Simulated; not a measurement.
# CsCd4As3, PBE: a self-consistent calculation at fixed positions

Program: an electronic-structure code (development build), plane waves with its own PAW datasets. The cell is strained, with displaced atoms. It was generated, and needn't be a real material.

## Input

Lengths are in Å, energies in eV and positions fractional. Keys for the starting density, mixing and convergence are left out.

```yaml
crystal:
  lattice:
    - [4.560309, -0.01404, 0.002752]
    - [-0.01404, 4.577229, -0.013365]
    - [0.006597, -0.032045, 10.932576]
  atoms:
    - { symbol: Cs, position: [0.053233, 0.976121, 0.506518] }
    - { symbol: Cd, position: [0.977179, 0.458664, 0.157331] }
    - { symbol: Cd, position: [0.529862, 0.017996, 0.159808] }
    - { symbol: Cd, position: [0.044925, 0.498778, 0.847757] }
    - { symbol: Cd, position: [0.450335, 0.058441, 0.835533] }
    - { symbol: As, position: [0.492037, 0.529524, 0.302532] }
    - { symbol: As, position: [0.534069, 0.484683, 0.709778] }
    - { symbol: As, position: [0.043971, 0.99627, 0.999332] }
kpoints:
  mp_grid: { grid: [4, 4, 2], shift: [0.5, 0.5, 0.0] }
magnetization:
  spin_polarized: false
scf:
  occupations: { method: fermi_dirac }
  lower_state_search: "off"
hamiltonian:
  pseudopotentials: { kind: paw }
  xc: pbe
basis:
  ecutwfc: 420
```

## Result

- Free energy: -53258.4451 eV per cell, -6657.3056 eV per atom (its zero depends on the PAW datasets)
- Energy extrapolated to zero smearing: -53258.4444 eV per cell
- Valence electrons: 134
- k-points at the start of the run: 16
- Spin: not polarised

Electrons near each atom are the smooth valence density's integral over a sphere (radii in Å: Cs 1.40, Cd 1.40, As 1.40). The spheres may overlap, only waves up to 11 Å⁻¹ are summed, and the values aren't ionic charges.

| Atom | Electrons |
|---|---|
| Cs 1 | 6.69 |
| Cd 2 | 18.71 |
| Cd 3 | 18.71 |
| Cd 4 | 18.76 |
| Cd 5 | 18.86 |
| As 6 | 13.94 |
| As 7 | 14.07 |
| As 8 | 14.08 |

Long-wave Fourier components of the smooth valence density, as its integral over the cell times exp(-iG·r), in electrons:

| h k l | d, Å | Re | Im |
|---|---|---|---|
| 0 0 1 | 10.932 | 40.0 | 0.65 |
| 0 0 2 | 5.466 | -31.1 | 1.24 |
| 0 1 0 | 4.577 | -7.69 | -9.98 |
| 1 0 0 | 4.560 | -7.46 | -7.34 |
| 0 1 -1 | 4.231 | 9.23 | -6.22 |
| 0 1 1 | 4.213 | 15.8 | -8.06 |
| 1 0 1 | 4.210 | 24.5 | -4.63 |
| 1 0 -1 | 4.207 | 5.84 | -4.10 |
| 0 0 3 | 3.644 | -34.8 | -1.25 |
| 0 1 -2 | 3.519 | 33.0 | 8.47 |
| 1 0 2 | 3.504 | 48.4 | -5.38 |
| 1 0 -2 | 3.500 | 21.2 | -3.38 |
| 0 1 2 | 3.499 | 29.0 | 1.38 |
| 1 -1 0 | 3.240 | -19.0 | -7.65 |

This state isn't known to be the ground state.
